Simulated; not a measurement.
# O3BaMn, a composed functional: a self-consistent calculation at fixed positions

Program: an electronic-structure code (development build), plane waves with its own PAW datasets. The cell is a known structure type with other elements put in, at an estimated volume. It was generated, and needn't be a real material.

## Input

Lengths are in Å, energies in eV and positions fractional. Keys for the starting density, mixing and convergence are left out.

```yaml
crystal:
  lattice:
    - [4.11626605, 0.0, 0.0]
    - [0.0, 4.11626605, 0.0]
    - [0.0, 0.0, 4.11626605]
  atoms:
    - { symbol: O, position: [0.0, 0.5, 0.5], spin: 0.0 }
    - { symbol: O, position: [0.5, 0.0, 0.5], spin: 0.0 }
    - { symbol: O, position: [0.5, 0.5, 0.0], spin: 0.0 }
    - { symbol: Ba, position: [0.0, 0.0, 0.0], spin: 0.0 }
    - { symbol: Mn, position: [0.5, 0.5, 0.5], spin: 4.5 }
kpoints:
  mp_grid: { grid: [5, 5, 5], shift: [0, 0, 0] }
magnetization:
  spin_polarized: true
scf:
  occupations: { method: fermi_dirac, width: 0.0146 }
hamiltonian:
  pseudopotentials: { kind: paw }
  xc: { exchange: pbe, correlation: pbe, exx: { coeff: 0.106 } }
basis:
  ecutwfc: 420
```

## Result

- Free energy: -11554.3019 eV per cell, -2310.8604 eV per atom (its zero depends on the PAW datasets)
- Energy extrapolated to zero smearing: -11554.3016 eV per cell
- Valence electrons: 43
- k-points at the start of the run: 10
- Spin: collinear
- Total spin moment of the cell: about 3.3 μB

Electrons near each atom are the smooth valence density's integral over a sphere (radii in Å: O 0.95, Ba 1.40, Mn 1.40). The spheres may overlap, only waves up to 11 Å⁻¹ are summed, and the values aren't ionic charges. The spin moments are the program's own, from other spheres that don't overlap.

| Atom | Electrons | Spin moment, μB |
|---|---|---|
| O 1 | 5.58 | 0.06 |
| O 2 | 5.60 | -0.03 |
| O 3 | 5.58 | 0.06 |
| Ba 4 | 7.37 | 0.00 |
| Mn 5 | 14.50 | 2.91 |

Long-wave Fourier components of the smooth valence density, as the integral over the cell of the density times exp(-iG·r), in electrons:

| h k l | d, Å | Re | Im |
|---|---|---|---|
| 0 0 1 | 4.116 | -11.6 | 0.00 |
| 0 1 0 | 4.116 | -11.6 | 0.00 |
| 1 0 0 | 4.116 | -11.6 | 0.00 |
| 0 1 1 | 2.911 | 8.76 | 0.00 |
| 0 1 -1 | 2.911 | 8.76 | 0.00 |
| 1 0 1 | 2.911 | 8.77 | 0.00 |
| 1 0 -1 | 2.911 | 8.77 | 0.00 |
| 1 1 0 | 2.911 | 8.76 | 0.00 |
| 1 -1 0 | 2.911 | 8.76 | 0.00 |
| 1 1 1 | 2.377 | 4.39 | 0.00 |
| 1 1 -1 | 2.377 | 4.39 | 0.00 |
| 1 -1 1 | 2.377 | 4.39 | 0.00 |
| 1 -1 -1 | 2.377 | 4.39 | 0.00 |
| 0 0 2 | 2.058 | 18.1 | 0.00 |

This state isn't known to be the ground state.
